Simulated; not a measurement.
# Cr2F6TiSe2, r2SCAN +U: a self-consistent calculation at fixed positions

Program: an electronic-structure code (development build), plane waves with its own PAW datasets. The cell is a stack of two films. It was generated, and needn't be a real material.

## Input

Lengths are in Å, energies in eV and positions fractional. Keys for the starting density, mixing and convergence are left out.

```yaml
crystal:
  lattice:
    - [4.159406, 0.044546, -0.188581]
    - [-2.121319, -3.853855, 0.042811]
    - [-0.479981, 0.140243, 10.881741]
  atoms:
    - { symbol: Cr, position: [0.88193, 0.21267, 0.166898] }
    - { symbol: Cr, position: [0.578972, 0.633539, 0.402081] }
    - { symbol: F, position: [0.038991, 0.837182, 0.467434] }
    - { symbol: F, position: [0.130415, 0.006832, 0.127542] }
    - { symbol: F, position: [0.541255, 0.907551, 0.278348] }
    - { symbol: F, position: [0.126653, 0.404797, 0.391554] }
    - { symbol: F, position: [0.7047, 0.488402, 0.216035] }
    - { symbol: F, position: [0.208669, 0.544113, 0.041442] }
    - { symbol: Ti, position: [0.866694, 0.159012, 0.757146] }
    - { symbol: Se, position: [0.514719, 0.470527, 0.860413] }
    - { symbol: Se, position: [0.177267, 0.837878, 0.665275] }
kpoints:
  mp_grid: { grid: [5, 5, 2], shift: [0.0, 0.5, 0.5] }
magnetization:
  spin_polarized: true
scf:
  occupations: { method: methfessel_paxton, width: 0.2733 }
hamiltonian:
  pseudopotentials: { kind: paw }
  xc: r2scan
  hubbard:
    projectors: all-electron-ortho-atomic
    sites:
      - { species: Cr, l: d, u_eff: 6.39 }
      - { species: Ti, l: d, u_eff: 4.97 }
total_charge: 1
basis:
  ecutwfc: 500
```

## Result

- Free energy: -25082.8019 eV per cell, -2280.2547 eV per atom (its zero depends on the PAW datasets)
- Energy extrapolated to zero smearing: -25082.8090 eV per cell
- Valence electrons: 113
- k-points at the start of the run: 25
- Spin: collinear
- Total spin moment of the cell: about 7.0 μB

Electrons near each atom are the smooth valence density's integral over a sphere (radii in Å: Cr 1.40, F 0.96, Ti 1.40, Se 1.40). The spheres may overlap, only waves up to 11 Å⁻¹ are summed, and the values aren't ionic charges. The spin moments are the program's own, from other spheres that don't overlap.

| Atom | Electrons | Spin moment, μB |
|---|---|---|
| Cr 1 | 13.81 | 2.31 |
| Cr 2 | 14.54 | 2.14 |
| F 3 | 6.82 | 0.09 |
| F 4 | 6.76 | -0.06 |
| F 5 | 6.82 | -0.01 |
| F 6 | 6.88 | 0.03 |
| F 7 | 6.77 | -0.04 |
| F 8 | 6.65 | -0.16 |
| Ti 9 | 10.53 | 1.07 |
| Se 10 | 14.84 | -0.35 |
| Se 11 | 14.98 | 0.11 |

Long-wave Fourier components of the smooth valence density, as its integral over the cell times exp(-iG·r), in electrons:

| h k l | d, Å | Re | Im |
|---|---|---|---|
| 0 0 1 | 10.846 | -1.92 | -8.80 |
| 0 0 2 | 5.423 | -20.5 | 1.98 |
| 0 1 0 | 3.830 | -8.24 | 4.94 |
| 1 -1 0 | 3.682 | 6.97 | 6.29 |
| 0 1 -1 | 3.643 | -4.26 | -22.7 |
| 0 0 3 | 3.615 | -9.54 | -18.7 |
| 1 0 0 | 3.611 | 5.63 | -0.87 |
| 0 1 1 | 3.580 | -9.17 | -16.3 |
| 1 -1 -1 | 3.559 | -12.1 | 5.22 |
| 1 0 -1 | 3.524 | -13.6 | 3.33 |
| 1 -1 1 | 3.419 | 12.7 | 6.46 |
| 1 0 1 | 3.336 | 7.14 | 2.40 |
| 0 1 -2 | 3.170 | -7.40 | 37.2 |
| 1 -1 -2 | 3.145 | 19.6 | -26.4 |

This state isn't known to be the ground state.
